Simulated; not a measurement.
# Zn8Sb8, a composed functional: a self-consistent calculation at fixed positions

Program: an electronic-structure code (development build), plane waves with its own PAW datasets. The cell is a known structure type with other elements put in, at an estimated volume, with no exact symmetry. It was generated, and needn't be a real material.

## Input

Lengths are in Å, energies in eV and positions fractional. Keys for the starting density, mixing and convergence are left out.

```yaml
crystal:
  lattice:
    - [6.12934002, -0.0180275, 0.02792045]
    - [-0.02244337, 7.69621182, -0.12945666]
    - [0.0364389, -0.13571149, 8.02826949]
  atoms:
    - { symbol: Zn, position: [0.453857, 0.133113, 0.932502] }
    - { symbol: Zn, position: [0.009231, 0.882169, 0.366912] }
    - { symbol: Zn, position: [0.957793, 0.364899, 0.161789] }
    - { symbol: Zn, position: [0.544544, 0.592913, 0.657386] }
    - { symbol: Zn, position: [0.542363, 0.898293, 0.128704] }
    - { symbol: Zn, position: [0.967012, 0.06319, 0.686365] }
    - { symbol: Zn, position: [0.105081, 0.652942, 0.879786] }
    - { symbol: Zn, position: [0.440036, 0.393446, 0.371836] }
    - { symbol: Sb, position: [0.080356, 0.04572, 0.127726] }
    - { symbol: Sb, position: [0.345402, 0.926053, 0.634146] }
    - { symbol: Sb, position: [0.595129, 0.443647, 0.874872] }
    - { symbol: Sb, position: [0.840274, 0.614118, 0.383837] }
    - { symbol: Sb, position: [0.874458, 0.942495, 0.892471] }
    - { symbol: Sb, position: [0.632283, 0.076763, 0.409811] }
    - { symbol: Sb, position: [0.350647, 0.58594, 0.081195] }
    - { symbol: Sb, position: [0.156731, 0.381922, 0.56919] }
kpoints:
  mp_grid: { grid: [3, 3, 3], shift: [0.0, 0.5, 0.0] }
magnetization:
  spin_polarized: false
scf:
  occupations: { method: fermi_dirac }
  lower_state_search: "off"
hamiltonian:
  pseudopotentials: { kind: paw }
  xc: { exchange: pbe, correlation: pbe }
basis:
  ecutwfc: 420
```

## Result

- Free energy: -78419.7618 eV per cell, -4901.2351 eV per atom (its zero depends on the PAW datasets)
- Energy extrapolated to zero smearing: -78419.7361 eV per cell
- Valence electrons: 216
- k-points at the start of the run: 14
- Spin: not polarised

Electrons near each atom are the smooth valence density's integral over a sphere (radii in Å: Zn 1.40, Sb 1.40). The spheres may overlap, only waves up to 11 Å⁻¹ are summed, and the values aren't ionic charges.

| Atom | Electrons |
|---|---|
| Zn 1 | 11.20 |
| Zn 2 | 11.59 |
| Zn 3 | 11.11 |
| Zn 4 | 11.55 |
| Zn 5 | 11.26 |
| Zn 6 | 11.88 |
| Zn 7 | 11.32 |
| Zn 8 | 11.32 |
| Sb 9 | 13.46 |
| Sb 10 | 13.15 |
| Sb 11 | 13.54 |
| Sb 12 | 13.22 |
| Sb 13 | 13.80 |
| Sb 14 | 13.17 |
| Sb 15 | 13.45 |
| Sb 16 | 13.14 |

Long-wave Fourier components of the smooth valence density, as its integral over the cell times exp(-iG·r), in electrons:

| h k l | d, Å | Re | Im |
|---|---|---|---|
| 0 0 1 | 8.025 | 4.74 | -0.81 |
| 0 1 0 | 7.693 | 8.35 | 4.36 |
| 1 0 0 | 6.129 | -0.73 | -4.66 |
| 0 1 -1 | 5.649 | 7.00 | 2.97 |
| 0 1 1 | 5.462 | 1.41 | 4.47 |
| 1 0 1 | 4.892 | 4.09 | -11.2 |
| 1 0 -1 | 4.850 | -8.64 | 3.74 |
| 1 -1 0 | 4.807 | 18.5 | 2.79 |
| 1 1 0 | 4.781 | 15.5 | 11.5 |
| 1 -1 1 | 4.176 | -2.74 | 11.8 |
| 1 1 -1 | 4.132 | 12.5 | -13.0 |
| 1 1 1 | 4.082 | 17.3 | 16.7 |
| 1 -1 -1 | 4.074 | -7.44 | -2.47 |
| 0 0 2 | 4.012 | 9.57 | 5.04 |

This state isn't known to be the ground state.
